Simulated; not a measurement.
# La2S4Rb2, r2SCAN: a self-consistent calculation at fixed positions

Program: an electronic-structure code (development build), plane waves with its own PAW datasets. The cell is strained, with displaced atoms. It was generated, and needn't be a real material.

## Input

Lengths are in Å, energies in eV and positions fractional. Keys for the starting density, mixing and convergence are left out.

```yaml
crystal:
  lattice:
    - [6.468453, 3.716643, -0.067277]
    - [-2.145054, 3.697421, 0.004715]
    - [-2.214645, 1.201981, 7.540818]
  atoms:
    - { symbol: La, position: [0.24337, 0.246677, 0.494041] }
    - { symbol: La, position: [0.736467, 0.759466, 0.489759] }
    - { symbol: S, position: [0.125869, 0.663105, 0.711627] }
    - { symbol: S, position: [0.612677, 0.140785, 0.702567] }
    - { symbol: S, position: [0.381539, 0.872761, 0.295425] }
    - { symbol: S, position: [0.883675, 0.32551, 0.291182] }
    - { symbol: Rb, position: [0.988454, 0.005717, 0.984387] }
    - { symbol: Rb, position: [0.49695, 0.498394, 0.990444] }
kpoints:
  mp_grid: { grid: [3, 5, 3], shift: [0.0, 0.0, 0.5] }
magnetization:
  spin_polarized: false
scf:
  occupations: { method: fermi_dirac }
  lower_state_search: "off"
hamiltonian:
  pseudopotentials: { kind: paw }
  xc: r2scan
basis:
  ecutwfc: 500
```

## Result

- Free energy: -22725.8715 eV per cell, -2840.7339 eV per atom (its zero depends on the PAW datasets)
- Energy extrapolated to zero smearing: -22725.8715 eV per cell
- Valence electrons: 64
- k-points at the start of the run: 23
- Spin: not polarised

Electrons near each atom are the smooth valence density's integral over a sphere (radii in Å: La 1.40, S 1.32, Rb 1.40). The spheres may overlap, only waves up to 11 Å⁻¹ are summed, and the values aren't ionic charges.

| Atom | Electrons |
|---|---|
| La 1 | 8.13 |
| La 2 | 8.12 |
| S 3 | 5.36 |
| S 4 | 5.38 |
| S 5 | 5.40 |
| S 6 | 5.39 |
| Rb 7 | 7.49 |
| Rb 8 | 7.49 |

Long-wave Fourier components of the smooth valence density, as its integral over the cell times exp(-iG·r), in electrons:

| h k l | d, Å | Re | Im |
|---|---|---|---|
| 0 0 1 | 7.526 | -8.46 | 0.34 |
| 1 0 0 | 7.338 | -0.65 | -0.02 |
| 1 0 -1 | 5.803 | 0.16 | 0.39 |
| 1 0 1 | 4.836 | 1.07 | 0.37 |
| 0 1 1 | 4.114 | -2.02 | -0.37 |
| 0 1 0 | 4.110 | 1.97 | -0.66 |
| 0 0 2 | 3.763 | 8.65 | 2.82 |
| 1 -1 -1 | 3.672 | 0.80 | -0.46 |
| 2 0 0 | 3.669 | 1.15 | -0.39 |
| 1 1 0 | 3.658 | 1.70 | -0.11 |
| 1 0 -2 | 3.624 | -0.30 | -0.09 |
| 2 0 -1 | 3.561 | 6.56 | 1.07 |
| 1 -1 0 | 3.518 | 6.61 | 1.44 |
| 1 1 1 | 3.510 | 6.49 | 2.22 |

This state isn't known to be the ground state.
